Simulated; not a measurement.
# Cm2O2, PBE: a self-consistent calculation at fixed positions

Program: an electronic-structure code (development build), plane waves with its own PAW datasets. The cell is strained, with displaced atoms. It was generated, and needn't be a real material.

## Input

Lengths are in Å, energies in eV and positions fractional. Keys for the starting density, mixing and convergence are left out.

```yaml
crystal:
  lattice:
    - [-2.49831, 0.027942, 2.521428]
    - [2.496294, -0.00057, 2.519412]
    - [-0.028511, 5.035378, 0.027372]
  atoms:
    - { symbol: Cm, position: [0.969881, 0.981577, 0.989641], spin: 7, spin_axis: [1.0, 0.0, 0.0] }
    - { symbol: Cm, position: [0.453481, 0.50936, 0.530093], spin: 7, spin_axis: [-0.5, 0.86602, 0.0] }
    - { symbol: O, position: [0.032256, 0.99918, 0.467857] }
    - { symbol: O, position: [0.564153, 0.486059, 0.969082] }
kpoints:
  mp_grid: { grid: [5, 5, 4], shift: [0.0, 0.0, 0.5] }
magnetization:
  noncollinear: true
  spin_orbit: false
scf:
  occupations: { method: fermi_dirac }
hamiltonian:
  pseudopotentials: { kind: paw }
  xc: pbe
basis:
  ecutwfc: 420
```

## Result

- Free energy: -33527.9519 eV per cell, -8381.9880 eV per atom (its zero depends on the PAW datasets)
- Energy extrapolated to zero smearing: -33527.8912 eV per cell
- Valence electrons: 48
- k-points at the start of the run: 50
- Spin: spinor wavefunctions
- Total spin moment of the cell: about (0.0, 0.0, 0.0) μB

Electrons near each atom are the smooth valence density's integral over a sphere (radii in Å: Cm 1.40, O 0.95). The spheres may overlap, only waves up to 11 Å⁻¹ are summed, and the values aren't ionic charges. The spin moments are the program's own, under a smooth weight round each atom that overlaps its neighbours', so an atom can show some of a neighbour's spin and they needn't add up to the total.

| Atom | Electrons | Spin moment (x, y, z), μB |
|---|---|---|
| Cm 1 | 15.60 | 5.10, -2.93, 0.00 |
| Cm 2 | 15.61 | -5.11, 2.95, 0.00 |
| O 3 | 5.65 | -0.08, 0.05, 0.00 |
| O 4 | 5.70 | 0.08, -0.05, 0.00 |

Long-wave Fourier components of the smooth valence density, as the integral over the cell of the density times exp(-iG·r), in electrons:

| h k l | d, Å | Re | Im |
|---|---|---|---|
| 0 0 1 | 5.035 | 0.22 | 3.55 |
| 1 0 0 | 3.549 | 0.56 | -0.20 |
| 0 1 0 | 3.546 | -0.02 | 1.56 |
| 1 0 1 | 2.922 | 9.70 | 4.25 |
| 0 1 -1 | 2.900 | 9.86 | 3.00 |
| 0 1 1 | 2.899 | 9.66 | -2.72 |
| 1 0 -1 | 2.880 | 9.75 | 9.57 |
| 1 1 0 | 2.520 | 22.8 | 2.19 |
| 0 0 2 | 2.518 | 22.3 | 1.17 |
| 1 -1 0 | 2.497 | 22.3 | 0.59 |
| 1 1 1 | 2.264 | -0.47 | 1.65 |
| 1 -1 1 | 2.247 | -0.11 | -1.21 |
| 1 1 -1 | 2.244 | 0.23 | -1.46 |
| 1 -1 -1 | 2.227 | 0.44 | -4.11 |

This state isn't known to be the ground state. An open f shell has many self-consistent states, and a run often ends in a higher one.
